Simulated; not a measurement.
# S8Pr4Cu4, r2SCAN +U: a self-consistent calculation at fixed positions

Program: an electronic-structure code (development build), plane waves with its own PAW datasets. The cell is a known structure type with other elements put in, then strained and with its atoms displaced. It was generated, and needn't be a real material.

## Input

Lengths are in Å, energies in eV and positions fractional. Keys for the starting density, mixing and convergence are left out.

```yaml
crystal:
  lattice:
    - [13.309209, -0.002011, 0.107538]
    - [-0.000596, 3.996314, -0.005491]
    - [0.050258, -0.008656, 6.619382]
  atoms:
    - { symbol: S, position: [0.30848, 0.279733, 0.192528] }
    - { symbol: S, position: [0.187786, 0.74892, 0.717026] }
    - { symbol: S, position: [0.780751, 0.266924, 0.27471] }
    - { symbol: S, position: [0.703828, 0.72814, 0.775972] }
    - { symbol: S, position: [0.447261, 0.233624, 0.728568] }
    - { symbol: S, position: [0.025335, 0.693603, 0.244269] }
    - { symbol: S, position: [0.962887, 0.2035, 0.780711] }
    - { symbol: S, position: [0.551603, 0.765334, 0.200384] }
    - { symbol: Pr, position: [0.145636, 0.209832, 0.48454] }
    - { symbol: Pr, position: [0.360384, 0.739258, 0.003195] }
    - { symbol: Pr, position: [0.636598, 0.282066, 0.968571] }
    - { symbol: Pr, position: [0.844993, 0.789436, 0.494705] }
    - { symbol: Cu, position: [0.445527, 0.233573, 0.407341] }
    - { symbol: Cu, position: [0.030804, 0.778838, 0.88738] }
    - { symbol: Cu, position: [0.96266, 0.206333, 0.131106] }
    - { symbol: Cu, position: [0.561164, 0.739052, 0.596858] }
kpoints:
  mp_grid: { grid: [2, 5, 3], shift: [0.0, 0.5, 0.5] }
magnetization:
  spin_polarized: false
scf:
  occupations: { method: gaussian, width: 0.0542 }
hamiltonian:
  pseudopotentials: { kind: paw }
  xc: r2scan
  hubbard:
    projectors: all-electron-ortho-atomic
    sites:
      - { species: Cu, l: d, u: 2.97, j: 0.46 }
      - { species: Pr, l: f, u: 7.81, j: 0.85 }
basis:
  ecutwfc: 500
```

## Result

- Free energy: -61574.1247 eV per cell, -3848.3828 eV per atom (its zero depends on the PAW datasets)
- Energy extrapolated to zero smearing: -61574.1247 eV per cell
- Valence electrons: 176
- k-points at the start of the run: 16
- Spin: not polarised

Electrons near each atom are the smooth valence density's integral over a sphere (radii in Å: S 1.32, Pr 1.40, Cu 1.40). The spheres may overlap, only waves up to 11 Å⁻¹ are summed, and the values aren't ionic charges.

| Atom | Electrons |
|---|---|
| S 1 | 5.72 |
| S 2 | 5.56 |
| S 3 | 5.51 |
| S 4 | 5.73 |
| S 5 | 5.49 |
| S 6 | 5.52 |
| S 7 | 5.60 |
| S 8 | 5.42 |
| Pr 9 | 10.39 |
| Pr 10 | 10.55 |
| Pr 11 | 10.56 |
| Pr 12 | 10.43 |
| Cu 13 | 18.58 |
| Cu 14 | 18.90 |
| Cu 15 | 18.75 |
| Cu 16 | 18.40 |

Eigenvalues of the Hubbard occupation matrices (for one spin):

- Pr 9 4f: 0.00 0.00 0.01 0.01 0.01 0.03 1.00
- Pr 10 4f: 0.00 0.01 0.01 0.01 0.02 0.03 1.00
- Pr 11 4f: 0.00 0.01 0.01 0.01 0.02 0.03 1.00
- Pr 12 4f: 0.00 0.00 0.01 0.01 0.02 0.02 1.00
- Cu 13 3d: 0.97 0.98 0.99 0.99 0.99
- Cu 14 3d: 0.97 0.98 0.98 0.99 0.99
- Cu 15 3d: 0.97 0.98 0.98 0.99 0.99
- Cu 16 3d: 0.98 0.98 0.99 0.99 0.99

Long-wave Fourier components of the smooth valence density, as its integral over the cell times exp(-iG·r), in electrons:

| h k l | d, Å | Re | Im |
|---|---|---|---|
| 1 0 0 | 13.308 | 0.10 | 2.65 |
| 2 0 0 | 6.654 | 50.1 | -0.55 |
| 0 0 1 | 6.619 | -1.08 | -0.24 |
| 1 0 1 | 5.964 | 23.9 | -3.28 |
| 1 0 -1 | 5.890 | 28.7 | 1.90 |
| 2 0 1 | 4.730 | 29.9 | 0.79 |
| 2 0 -1 | 4.656 | -20.0 | 2.47 |
| 3 0 0 | 4.436 | 12.8 | -0.39 |
| 0 1 0 | 3.996 | 8.44 | 0.55 |
| 1 -1 0 | 3.828 | 15.3 | -2.21 |
| 1 1 0 | 3.827 | 3.41 | 0.29 |
| 3 0 1 | 3.712 | 56.6 | 3.83 |
| 3 0 -1 | 3.659 | 60.7 | 2.94 |
| 2 -1 0 | 3.426 | -14.2 | 4.37 |

This state isn't known to be the ground state.
